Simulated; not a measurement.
# S8Lu4Cd2, revPBE: a self-consistent calculation at fixed positions

Program: an electronic-structure code (development build), plane waves with its own PAW datasets. The cell is strained, with displaced atoms. It was generated, and needn't be a real material.

## Input

Lengths are in Å, energies in eV and positions fractional. Keys for the starting density, mixing and convergence are left out.

```yaml
crystal:
  lattice:
    - [-0.057429, 5.56354, 5.627451]
    - [5.481709, 0.035736, 5.534286]
    - [5.525615, 5.514281, -0.00817]
  atoms:
    - { symbol: S, position: [0.385769, 0.39277, 0.395992] }
    - { symbol: S, position: [0.402211, 0.877649, 0.872706] }
    - { symbol: S, position: [0.355753, 0.417515, 0.85178] }
    - { symbol: S, position: [0.904256, 0.413489, 0.866717] }
    - { symbol: S, position: [0.88274, 0.359903, 0.371593] }
    - { symbol: S, position: [0.855994, 0.877376, 0.873723] }
    - { symbol: S, position: [0.37404, 0.873986, 0.367605] }
    - { symbol: S, position: [0.899489, 0.898906, 0.355772] }
    - { symbol: Lu, position: [0.58832, 0.586089, 0.658231] }
    - { symbol: Lu, position: [0.137476, 0.704086, 0.587961] }
    - { symbol: Lu, position: [0.596786, 0.683595, 0.125137] }
    - { symbol: Lu, position: [0.63691, 0.122425, 0.641332] }
    - { symbol: Cd, position: [0.029482, 0.036728, 0.959394] }
    - { symbol: Cd, position: [0.265869, 0.249282, 0.235449] }
kpoints:
  mp_grid: { grid: [3, 3, 3], shift: [0.5, 0.5, 0.0] }
magnetization:
  spin_polarized: false
scf:
  occupations: { method: fermi_dirac }
  lower_state_search: "off"
hamiltonian:
  pseudopotentials: { kind: paw }
  xc: revpbe
basis:
  ecutwfc: 420
```

## Result

- Free energy: -82740.5686 eV per cell, -5910.0406 eV per atom (its zero depends on the PAW datasets)
- Energy extrapolated to zero smearing: -82740.5682 eV per cell
- Valence electrons: 188
- k-points at the start of the run: 14
- Spin: not polarised

Electrons near each atom are the smooth valence density's integral over a sphere (radii in Å: S 1.32, Lu 1.40, Cd 1.40). The spheres may overlap, only waves up to 11 Å⁻¹ are summed, and the values aren't ionic charges.

| Atom | Electrons |
|---|---|
| S 1 | 5.34 |
| S 2 | 5.52 |
| S 3 | 5.63 |
| S 4 | 5.34 |
| S 5 | 5.35 |
| S 6 | 5.54 |
| S 7 | 5.74 |
| S 8 | 5.35 |
| Lu 9 | 22.93 |
| Lu 10 | 23.06 |
| Lu 11 | 22.99 |
| Lu 12 | 22.89 |
| Cd 13 | 18.79 |
| Cd 14 | 18.77 |

Long-wave Fourier components of the smooth valence density, as its integral over the cell times exp(-iG·r), in electrons:

| h k l | d, Å | Re | Im |
|---|---|---|---|
| 1 0 0 | 6.480 | -21.0 | 2.97 |
| 0 0 1 | 6.404 | -11.3 | 19.3 |
| 1 1 1 | 6.392 | -33.1 | -5.10 |
| 0 1 0 | 6.338 | -2.17 | 17.3 |
| 1 1 0 | 5.584 | 17.5 | -5.90 |
| 0 1 1 | 5.532 | 4.22 | -2.03 |
| 1 0 1 | 5.521 | -9.63 | 1.20 |
| 1 0 -1 | 3.966 | 28.7 | 3.63 |
| 2 1 1 | 3.956 | 33.4 | -14.0 |
| 1 -1 0 | 3.912 | 29.4 | 5.89 |
| 1 1 2 | 3.903 | 30.5 | -2.05 |
| 0 1 -1 | 3.896 | 24.1 | -4.35 |
| 1 2 1 | 3.894 | 23.5 | -36.8 |
| 2 1 0 | 3.393 | 32.0 | 27.6 |

This state isn't known to be the ground state.
